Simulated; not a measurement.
# Sc4Se4Mn2, a composed functional: a self-consistent calculation at fixed positions

Program: an electronic-structure code (development build), plane waves with its own PAW datasets. The cell is a known structure type with other elements put in, at an estimated volume. It was generated, and needn't be a real material.

## Input

Lengths are in Å, energies in eV and positions fractional. Keys for the starting density, mixing and convergence are left out.

```yaml
crystal:
  lattice:
    - [0.0, 0.0, 5.866681]
    - [6.528049, 0.0, 0.0]
    - [3.264024, 6.009248, -2.93334]
  atoms:
    - { symbol: Sc, position: [0.14639, 0.19291, 0.29278] }
    - { symbol: Sc, position: [0.85361, 0.80709, 0.70722] }
    - { symbol: Sc, position: [0.35361, 0.48569, 0.70722] }
    - { symbol: Sc, position: [0.64639, 0.51431, 0.29278] }
    - { symbol: Se, position: [0.89408, 0.30419, 0.78816] }
    - { symbol: Se, position: [0.10592, 0.69581, 0.21184] }
    - { symbol: Se, position: [0.60592, 0.09235, 0.21184] }
    - { symbol: Se, position: [0.39408, 0.90765, 0.78816] }
    - { symbol: Mn, position: [0.25, 0.0, 0.0] }
    - { symbol: Mn, position: [0.75, 0.0, 0.0] }
kpoints:
  mp_grid: { grid: [2, 2, 2], shift: [0, 0, 0] }
magnetization:
  spin_polarized: false
scf:
  occupations: { method: fermi_dirac, width: 0.0109 }
hamiltonian:
  pseudopotentials: { kind: paw }
  xc:
    exchange: pbe
    correlation: pbe
    exx: { coeff: 0.238, omega: 0.204 }
basis:
  ecutwfc: 420
```

## Result

The hybrid ran on the mesh above. Its free energy and density were then corrected to a 4×3×3 mesh, by adding the change that a PBE run showed between the two meshes.

- Free energy: -38222.6891 eV per cell, -3822.2689 eV per atom (its zero depends on the PAW datasets)
- Valence electrons: 138
- k-points at the start of the run: 5
- Spin: not polarised

Electrons near each atom are the smooth valence density's integral over a sphere (radii in Å: Sc 1.40, Se 1.40, Mn 1.40). The spheres may overlap, only waves up to 11 Å⁻¹ are summed, and the values aren't ionic charges.

| Atom | Electrons |
|---|---|
| Sc 1 | 9.23 |
| Sc 2 | 9.23 |
| Sc 3 | 9.23 |
| Sc 4 | 9.23 |
| Se 5 | 15.18 |
| Se 6 | 15.18 |
| Se 7 | 15.18 |
| Se 8 | 15.18 |
| Mn 9 | 14.96 |
| Mn 10 | 14.96 |

Long-wave Fourier components of the smooth valence density, as its integral over the cell times exp(-iG·r), in electrons:

| h k l | d, Å | Re | Im |
|---|---|---|---|
| 0 0 1 | 6.009 | 31.1 | 0.00 |
| 0 1 0 | 5.737 | 29.6 | 0.00 |
| 0 1 1 | 5.737 | 29.6 | 0.00 |
| 1 -1 0 | 3.531 | -21.0 | 0.00 |
| 1 1 1 | 3.531 | 21.0 | 0.00 |
| 1 1 -1 | 3.531 | -21.0 | 0.00 |
| 1 -1 -2 | 3.531 | 21.0 | 0.00 |
| 0 1 2 | 3.414 | 29.9 | 0.00 |
| 0 1 -1 | 3.414 | 29.9 | 0.00 |
| 0 2 1 | 3.264 | -25.9 | 0.00 |
| 0 0 2 | 3.005 | -39.2 | 0.00 |
| 2 0 -1 | 2.933 | 46.5 | 0.00 |
| 0 2 0 | 2.868 | 14.9 | 0.00 |
| 0 2 2 | 2.868 | 14.9 | 0.00 |

This state isn't known to be the ground state.
